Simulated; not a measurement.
# Se8Y4K2Au2, a composed functional: a self-consistent calculation at fixed positions

Program: an electronic-structure code (development build), plane waves with its own PAW datasets. The cell is a known structure type with other elements put in, at an estimated volume. It was generated, and needn't be a real material.

## Input

Lengths are in Å, energies in eV and positions fractional. Keys for the starting density, mixing and convergence are left out.

```yaml
crystal:
  lattice:
    - [4.137632, 0.0, 0.0]
    - [2.068816, -6.993883, 0.0]
    - [0.0, 0.0, -14.326323]
  atoms:
    - { symbol: Se, position: [0.26425, 0.4715, 0.38935] }
    - { symbol: Se, position: [0.73575, 0.5285, 0.88935] }
    - { symbol: Se, position: [0.73575, 0.5285, 0.61065] }
    - { symbol: Se, position: [0.26425, 0.4715, 0.11065] }
    - { symbol: "Y", position: [0.36578, 0.26844, 0.93685] }
    - { symbol: "Y", position: [0.63422, 0.73156, 0.43685] }
    - { symbol: "Y", position: [0.63422, 0.73156, 0.06315] }
    - { symbol: "Y", position: [0.36578, 0.26844, 0.56315] }
    - { symbol: Se, position: [0.0, 0.0, 0.0] }
    - { symbol: Se, position: [0.0, 0.0, 0.5] }
    - { symbol: K, position: [0.11015, 0.7797, 0.75] }
    - { symbol: K, position: [0.88985, 0.2203, 0.25] }
    - { symbol: Se, position: [0.43252, 0.13496, 0.75] }
    - { symbol: Se, position: [0.56748, 0.86504, 0.25] }
    - { symbol: Au, position: [0.83744, 0.32512, 0.75] }
    - { symbol: Au, position: [0.16256, 0.67488, 0.25] }
kpoints:
  mp_grid: { grid: [5, 3, 2], shift: [0.5, 0.5, 0.5] }
magnetization:
  spin_polarized: false
scf:
  occupations: { method: fermi_dirac }
  lower_state_search: "off"
hamiltonian:
  pseudopotentials: { kind: paw }
  xc: { exchange: r2scan, correlation: pbe }
basis:
  ecutwfc: 500
```

## Result

- Free energy: -88693.5842 eV per cell, -5543.3490 eV per atom (its zero depends on the PAW datasets)
- Energy extrapolated to zero smearing: -88693.5840 eV per cell
- Valence electrons: 228
- k-points at the start of the run: 8
- Spin: not polarised

Electrons near each atom are the smooth valence density's integral over a sphere (radii in Å: Se 1.40, Y 1.40, K 1.40, Au 1.40). The spheres may overlap, only waves up to 11 Å⁻¹ are summed, and the values aren't ionic charges.

| Atom | Electrons |
|---|---|
| Se 1 | 15.30 |
| Se 2 | 15.30 |
| Se 3 | 15.30 |
| Se 4 | 15.30 |
| Y 5 | 8.73 |
| Y 6 | 8.73 |
| Y 7 | 8.73 |
| Y 8 | 8.73 |
| Se 9 | 15.15 |
| Se 10 | 15.15 |
| K 11 | 7.83 |
| K 12 | 7.83 |
| Se 13 | 15.36 |
| Se 14 | 15.36 |
| Au 15 | 18.15 |
| Au 16 | 18.15 |

Long-wave Fourier components of the smooth valence density, as its integral over the cell times exp(-iG·r), in electrons:

| h k l | d, Å | Re | Im |
|---|---|---|---|
| 0 0 2 | 7.163 | -13.7 | 0.00 |
| 0 1 0 | 6.994 | -26.1 | 0.00 |
| 0 1 1 | 6.285 | 43.8 | 0.00 |
| 0 1 -1 | 6.285 | -43.8 | 0.00 |
| 0 1 2 | 5.004 | 8.67 | 0.00 |
| 0 1 -2 | 5.004 | 8.67 | 0.00 |
| 1 0 0 | 3.968 | 4.35 | 0.00 |
| 1 1 0 | 3.968 | 4.35 | 0.00 |
| 0 1 3 | 3.944 | -15.4 | 0.00 |
| 0 1 -3 | 3.944 | 15.4 | 0.00 |
| 1 0 1 | 3.824 | -30.2 | 0.00 |
| 1 0 -1 | 3.824 | 30.2 | 0.00 |
| 1 1 1 | 3.824 | 30.2 | 0.00 |
| 1 1 -1 | 3.824 | -30.2 | 0.00 |

This state isn't known to be the ground state.
